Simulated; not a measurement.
# H2Ce, r2SCAN: a self-consistent calculation at fixed positions

Program: an electronic-structure code (development build), plane waves with its own PAW datasets. The cell is a crystal's, with a point defect. It was generated, and needn't be a real material.

## Input

Lengths are in Å, energies in eV and positions fractional. Keys for the starting density, mixing and convergence are left out.

```yaml
crystal:
  lattice:
    - [-0.007641, 2.732681, 2.757361]
    - [2.758971, -0.014629, 2.764349]
    - [2.755135, 2.735833, -0.010793]
  atoms:
    - { symbol: H, position: [0.969564, 0.017135, 0.004762] }
    - { symbol: H, position: [0.250178, 0.264208, 0.250445] }
    - { symbol: Ce, position: [0.763846, 0.746388, 0.739413] }
kpoints:
  mp_grid: { grid: [6, 6, 6], shift: [0.5, 0.0, 0.0] }
magnetization:
  spin_polarized: true
scf:
  occupations: { method: fermi_dirac }
hamiltonian:
  pseudopotentials: { kind: paw }
  xc: r2scan
basis:
  ecutwfc: 500
```

## Result

- Free energy: -6623.1283 eV per cell, -2207.7094 eV per atom (its zero depends on the PAW datasets)
- Energy extrapolated to zero smearing: -6623.1132 eV per cell
- Valence electrons: 14
- k-points at the start of the run: 108
- Spin: collinear
- Total spin moment of the cell: about 2.0 μB

Electrons near each atom are the smooth valence density's integral over a sphere (radii in Å: H 0.66, Ce 1.40). The spheres may overlap, only waves up to 11 Å⁻¹ are summed, and the values aren't ionic charges. The spin moments are the program's own, from other spheres that don't overlap.

| Atom | Electrons | Spin moment, μB |
|---|---|---|
| H 1 | 0.69 | 0.02 |
| H 2 | 0.61 | 0.00 |
| Ce 3 | 9.29 | 1.16 |

Long-wave Fourier components of the smooth valence density, as its integral over the cell times exp(-iG·r), in electrons:

| h k l | d, Å | Re | Im |
|---|---|---|---|
| 0 1 0 | 3.192 | 0.58 | 4.21 |
| 0 0 1 | 3.186 | 0.43 | 4.25 |
| 1 0 0 | 3.182 | 1.21 | 4.41 |
| 1 1 1 | 3.170 | 0.86 | -4.21 |
| 1 1 0 | 2.766 | -3.91 | 0.38 |
| 0 1 1 | 2.761 | -3.89 | -0.39 |
| 1 0 1 | 2.741 | -3.83 | 0.20 |
| 1 0 -1 | 1.956 | 2.32 | -0.10 |
| 0 1 -1 | 1.954 | 2.39 | -0.14 |
| 1 2 1 | 1.953 | 2.32 | -0.07 |
| 1 -1 0 | 1.949 | 2.34 | 0.03 |
| 1 1 2 | 1.941 | 2.33 | 0.07 |
| 2 1 1 | 1.941 | 2.32 | -0.04 |
| 1 2 0 | 1.669 | 0.38 | -0.14 |

This state isn't known to be the ground state. An open f shell has many self-consistent states, and a run often ends in a higher one.
